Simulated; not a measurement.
# Fe2Br2O2, a composed functional: a self-consistent calculation at fixed positions

Program: an electronic-structure code (development build), plane waves with its own PAW datasets. The cell is a known structure type with other elements put in, at an estimated volume. It was generated, and needn't be a real material.

## Input

Lengths are in Å, energies in eV and positions fractional. Keys for the starting density, mixing and convergence are left out.

```yaml
crystal:
  lattice:
    - [3.862864, 0.0, 0.0]
    - [0.0, 7.880243, 0.0]
    - [0.0, 0.0, 3.39932]
  atoms:
    - { symbol: Fe, position: [0.0, 0.097, 0.5], spin: 4.0 }
    - { symbol: Fe, position: [0.5, 0.903, 0.0], spin: -4.0 }
    - { symbol: Br, position: [0.0, 0.305, 0.0] }
    - { symbol: Br, position: [0.5, 0.695, 0.5] }
    - { symbol: O, position: [0.0, 0.917, 0.0] }
    - { symbol: O, position: [0.5, 0.083, 0.5] }
kpoints:
  mp_grid: { grid: [5, 3, 5], shift: [0, 0, 0] }
magnetization:
  spin_polarized: true
scf:
  occupations: { method: fermi_dirac, width: 0.0258 }
hamiltonian:
  pseudopotentials: { kind: paw }
  xc:
    exchange: pbe
    correlation: pbe
    exx: { coeff: 0.108, omega: 0.316 }
total_charge: -1
basis:
  ecutwfc: 420
```

## Result

- Free energy: -15654.6024 eV per cell, -2609.1004 eV per atom (its zero depends on the PAW datasets)
- Energy extrapolated to zero smearing: -15654.5988 eV per cell
- Valence electrons: 59
- k-points at the start of the run: 18
- Spin: collinear
- Total spin moment of the cell: about -1.0 μB

Electrons near each atom are the smooth valence density's integral over a sphere (radii in Å: Fe 1.40, Br 1.40, O 0.95). The spheres may overlap, only waves up to 11 Å⁻¹ are summed, and the values aren't ionic charges. The spin moments are the program's own, from other spheres that don't overlap.

| Atom | Electrons | Spin moment, μB |
|---|---|---|
| Fe 1 | 16.03 | 2.91 |
| Fe 2 | 15.93 | -3.50 |
| Br 3 | 6.35 | 0.07 |
| Br 4 | 6.35 | -0.15 |
| O 5 | 5.75 | -0.21 |
| O 6 | 5.74 | -0.05 |

Long-wave Fourier components of the smooth valence density, as its integral over the cell times exp(-iG·r), in electrons:

| h k l | d, Å | Re | Im |
|---|---|---|---|
| 0 1 0 | 7.880 | 30.4 | -0.03 |
| 0 2 0 | 3.940 | 7.32 | -0.03 |
| 1 0 0 | 3.863 | 0.12 | 0.00 |
| 1 1 0 | 3.469 | 0.09 | -15.9 |
| 1 -1 0 | 3.469 | 0.09 | 15.9 |
| 0 0 1 | 3.399 | -0.02 | 0.00 |
| 0 1 1 | 3.121 | -0.02 | 11.9 |
| 0 1 -1 | 3.121 | -0.02 | 11.9 |
| 1 2 0 | 2.758 | 0.04 | -9.87 |
| 1 -2 0 | 2.758 | 0.04 | 9.87 |
| 0 3 0 | 2.627 | -1.62 | -0.03 |
| 0 2 1 | 2.574 | 0.00 | 28.8 |
| 0 2 -1 | 2.574 | 0.00 | 28.8 |
| 1 0 1 | 2.552 | -8.51 | 0.00 |

This state isn't known to be the ground state.
